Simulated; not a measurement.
# Cu4Zr8, a composed functional: a self-consistent calculation at fixed positions

Program: an electronic-structure code (development build), plane waves with its own PAW datasets. The cell is strained, with displaced atoms. It was generated, and needn't be a real material.

## Input

Lengths are in Å, energies in eV and positions fractional. Keys for the starting density, mixing and convergence are left out.

```yaml
crystal:
  lattice:
    - [-1.61855, 1.566678, 5.503129]
    - [6.338292, 0.015224, -0.043521]
    - [0.015224, 6.271113, 0.003116]
  atoms:
    - { symbol: Cu, position: [0.012849, 0.006029, 0.99993] }
    - { symbol: Cu, position: [0.995023, 0.490994, 0.003004] }
    - { symbol: Cu, position: [0.010674, 0.005494, 0.495273] }
    - { symbol: Cu, position: [0.996268, 0.492123, 0.511971] }
    - { symbol: Zr, position: [0.675479, 0.16572, 0.32195] }
    - { symbol: Zr, position: [0.67638, 0.666069, 0.346571] }
    - { symbol: Zr, position: [0.681484, 0.190297, 0.834371] }
    - { symbol: Zr, position: [0.673622, 0.668444, 0.83713] }
    - { symbol: Zr, position: [0.319608, 0.339495, 0.172875] }
    - { symbol: Zr, position: [0.296936, 0.834706, 0.177374] }
    - { symbol: Zr, position: [0.314815, 0.329772, 0.659504] }
    - { symbol: Zr, position: [0.313601, 0.836716, 0.680299] }
kpoints:
  mp_grid: { grid: [4, 3, 3], shift: [0.0, 0.5, 0.0] }
magnetization:
  spin_polarized: false
scf:
  occupations: { method: fermi_dirac, width: 0.0136 }
  lower_state_search: "off"
hamiltonian:
  pseudopotentials: { kind: paw }
  xc: { exchange: { b88: 0.67, slater: 0.33 }, correlation: pbe }
basis:
  ecutwfc: 420
```

## Result

- Free energy: -59540.0714 eV per cell, -4961.6726 eV per atom (its zero depends on the PAW datasets)
- Energy extrapolated to zero smearing: -59540.0688 eV per cell
- Valence electrons: 172
- k-points at the start of the run: 19
- Spin: not polarised

Electrons near each atom are the smooth valence density's integral over a sphere (radii in Å: Cu 1.40, Zr 1.40). The spheres may overlap, only waves up to 11 Å⁻¹ are summed, and the values aren't ionic charges.

| Atom | Electrons |
|---|---|
| Cu 1 | 18.66 |
| Cu 2 | 18.67 |
| Cu 3 | 18.67 |
| Cu 4 | 18.68 |
| Zr 5 | 10.18 |
| Zr 6 | 10.16 |
| Zr 7 | 10.20 |
| Zr 8 | 10.15 |
| Zr 9 | 10.23 |
| Zr 10 | 10.16 |
| Zr 11 | 10.23 |
| Zr 12 | 10.16 |

Long-wave Fourier components of the smooth valence density, as its integral over the cell times exp(-iG·r), in electrons:

| h k l | d, Å | Re | Im |
|---|---|---|---|
| 0 1 0 | 6.067 | -1.07 | -3.80 |
| 0 0 1 | 6.028 | -0.31 | 0.09 |
| 1 0 0 | 5.491 | 38.2 | -2.77 |
| 1 -1 0 | 4.825 | 0.25 | -2.67 |
| 1 0 1 | 4.765 | -0.05 | 0.63 |
| 0 1 1 | 4.468 | -0.08 | -2.47 |
| 1 -1 1 | 4.137 | -1.48 | -2.09 |
| 0 1 -1 | 4.107 | 0.18 | 1.44 |
| 1 0 -1 | 3.596 | 0.87 | 0.16 |
| 1 1 0 | 3.587 | 1.69 | -6.16 |
| 1 -1 -1 | 3.481 | -1.60 | 0.62 |
| 1 1 1 | 3.451 | 4.01 | -1.79 |
| 1 -2 0 | 3.056 | 31.7 | -4.63 |
| 0 2 0 | 3.034 | 33.5 | 2.39 |

This state isn't known to be the ground state.
